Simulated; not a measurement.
# NH3, HSE06: a self-consistent calculation at fixed positions

Program: an electronic-structure code (development build), plane waves with its own PAW datasets. The system is an isolated atom, molecule or cluster in a periodic box.

## Input

Lengths are in Å, energies in eV and positions fractional. Keys for the starting density, mixing and convergence are left out.

```yaml
crystal:
  lattice:
    - [9.75755, 0.0, 0.0]
    - [0.0, 9.429465, 0.0]
    - [0.0, 0.0, 9.314996]
  atoms:
    - { symbol: "N", position: [0.49018483, 0.532391133, 0.518396026] }
    - { symbol: H, position: [0.58018213, 0.565575131, 0.474056745] }
    - { symbol: H, position: [0.507912987, 0.434424869, 0.56023664] }
    - { symbol: H, position: [0.41981787, 0.522393709, 0.43976336] }
kpoints:
  mp_grid: { grid: [1, 1, 1], shift: [0, 0, 0] }
magnetization:
  spin_polarized: false
scf:
  occupations: { method: fermi_dirac }
hamiltonian:
  pseudopotentials: { kind: paw }
  xc: hse06
basis:
  ecutwfc: 420
```

## Result

- Free energy: -432.6475 eV per cell, -108.1619 eV per atom (its zero depends on the PAW datasets)
- Valence electrons: 8
- k-points at the start of the run: 1
- Spin: not polarised

Electrons near each atom are the smooth valence density's integral over a sphere (radii in Å: N 1.02, H 0.66). The spheres may overlap, only waves up to 11 Å⁻¹ are summed, and the values aren't ionic charges.

| Atom | Electrons |
|---|---|
| N 1 | 5.46 |
| H 2 | 0.96 |
| H 3 | 0.97 |
| H 4 | 0.98 |

Long-wave Fourier components of the smooth valence density, as its integral over the cell times exp(-iG·r), in electrons:

| h k l | d, Å | Re | Im |
|---|---|---|---|
| 1 0 0 | 9.758 | -7.47 | -0.31 |
| 0 1 0 | 9.430 | -7.38 | 1.21 |
| 0 0 1 | 9.315 | -7.45 | 0.53 |
| 1 1 0 | 6.781 | 6.92 | -0.81 |
| 1 -1 0 | 6.781 | 6.88 | 1.42 |
| 1 0 1 | 6.738 | 6.96 | -0.27 |
| 1 0 -1 | 6.738 | 6.99 | 0.81 |
| 0 1 1 | 6.627 | 6.88 | -1.62 |
| 0 1 -1 | 6.627 | 6.88 | -0.68 |
| 1 1 1 | 5.482 | -6.43 | 1.29 |
| 1 1 -1 | 5.482 | -6.48 | 0.28 |
| 1 -1 1 | 5.482 | -6.42 | -0.86 |
| 1 -1 -1 | 5.482 | -6.46 | -1.78 |
| 2 0 0 | 4.879 | 6.12 | 0.53 |

This state isn't known to be the ground state.
